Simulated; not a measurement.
# Cs2Y2Cd2Se6, a composed functional: a self-consistent calculation at fixed positions

Program: an electronic-structure code (development build), plane waves with its own PAW datasets. The cell is a known structure type with other elements put in, at an estimated volume, with no exact symmetry. It was generated, and needn't be a real material.

## Input

Lengths are in Å, energies in eV and positions fractional. Keys for the starting density, mixing and convergence are left out.

```yaml
crystal:
  lattice:
    - [4.13273273, -0.02690293, 0.0138648]
    - [2.11656918, -7.82300463, 0.00811141]
    - [-0.03619184, 0.0016493, -10.82926695]
  atoms:
    - { symbol: Cs, position: [0.769598, 0.525683, 0.767606] }
    - { symbol: Cs, position: [0.241, 0.47792, 0.258763] }
    - { symbol: "Y", position: [0.967342, 0.982232, 0.99529] }
    - { symbol: "Y", position: [0.015915, 0.989718, 0.473718] }
    - { symbol: Cd, position: [0.524673, 0.088983, 0.769451] }
    - { symbol: Cd, position: [0.53832, 0.882083, 0.241789] }
    - { symbol: Se, position: [0.422579, 0.236831, 0.952243] }
    - { symbol: Se, position: [0.562717, 0.765529, 0.454533] }
    - { symbol: Se, position: [0.657595, 0.727554, 0.059963] }
    - { symbol: Se, position: [0.355458, 0.238232, 0.552662] }
    - { symbol: Se, position: [0.027338, 0.860771, 0.752896] }
    - { symbol: Se, position: [0.954639, 0.118496, 0.23643] }
kpoints:
  mp_grid: { grid: [5, 3, 2], shift: [0.0, 0.0, 0.5] }
magnetization:
  spin_polarized: false
scf:
  occupations: { method: fermi_dirac }
  lower_state_search: "off"
hamiltonian:
  pseudopotentials: { kind: paw }
  xc: { exchange: r2scan, correlation: pbe }
basis:
  ecutwfc: 500
```

## Result

- Free energy: -68508.5625 eV per cell, -5709.0469 eV per atom (its zero depends on the PAW datasets)
- Energy extrapolated to zero smearing: -68508.5625 eV per cell
- Valence electrons: 176
- k-points at the start of the run: 15
- Spin: not polarised

Electrons near each atom are the smooth valence density's integral over a sphere (radii in Å: Cs 1.40, Y 1.40, Cd 1.40, Se 1.40). The spheres may overlap, only waves up to 11 Å⁻¹ are summed, and the values aren't ionic charges.

| Atom | Electrons |
|---|---|
| Cs 1 | 6.73 |
| Cs 2 | 6.71 |
| Y 3 | 8.84 |
| Y 4 | 8.86 |
| Cd 5 | 19.04 |
| Cd 6 | 19.00 |
| Se 7 | 15.32 |
| Se 8 | 15.30 |
| Se 9 | 15.28 |
| Se 10 | 15.11 |
| Se 11 | 15.26 |
| Se 12 | 15.21 |

Long-wave Fourier components of the smooth valence density, as its integral over the cell times exp(-iG·r), in electrons:

| h k l | d, Å | Re | Im |
|---|---|---|---|
| 0 0 1 | 10.829 | 5.17 | -1.87 |
| 0 1 0 | 7.809 | 56.2 | 5.68 |
| 0 1 -1 | 6.335 | -16.8 | -1.60 |
| 0 1 1 | 6.333 | 17.2 | -0.66 |
| 0 0 2 | 5.415 | -13.0 | 2.97 |
| 0 1 -2 | 4.450 | -20.0 | -7.39 |
| 0 1 2 | 4.449 | -15.7 | 0.45 |
| 1 1 0 | 4.008 | -26.6 | 5.51 |
| 1 0 0 | 3.982 | -29.6 | 7.78 |
| 0 2 0 | 3.905 | -20.9 | -1.52 |
| 1 1 -1 | 3.767 | 33.1 | 9.73 |
| 1 1 1 | 3.751 | -34.9 | 7.32 |
| 1 0 -1 | 3.745 | -8.15 | 12.6 |
| 1 0 1 | 3.730 | 8.38 | 11.9 |

This state isn't known to be the ground state.
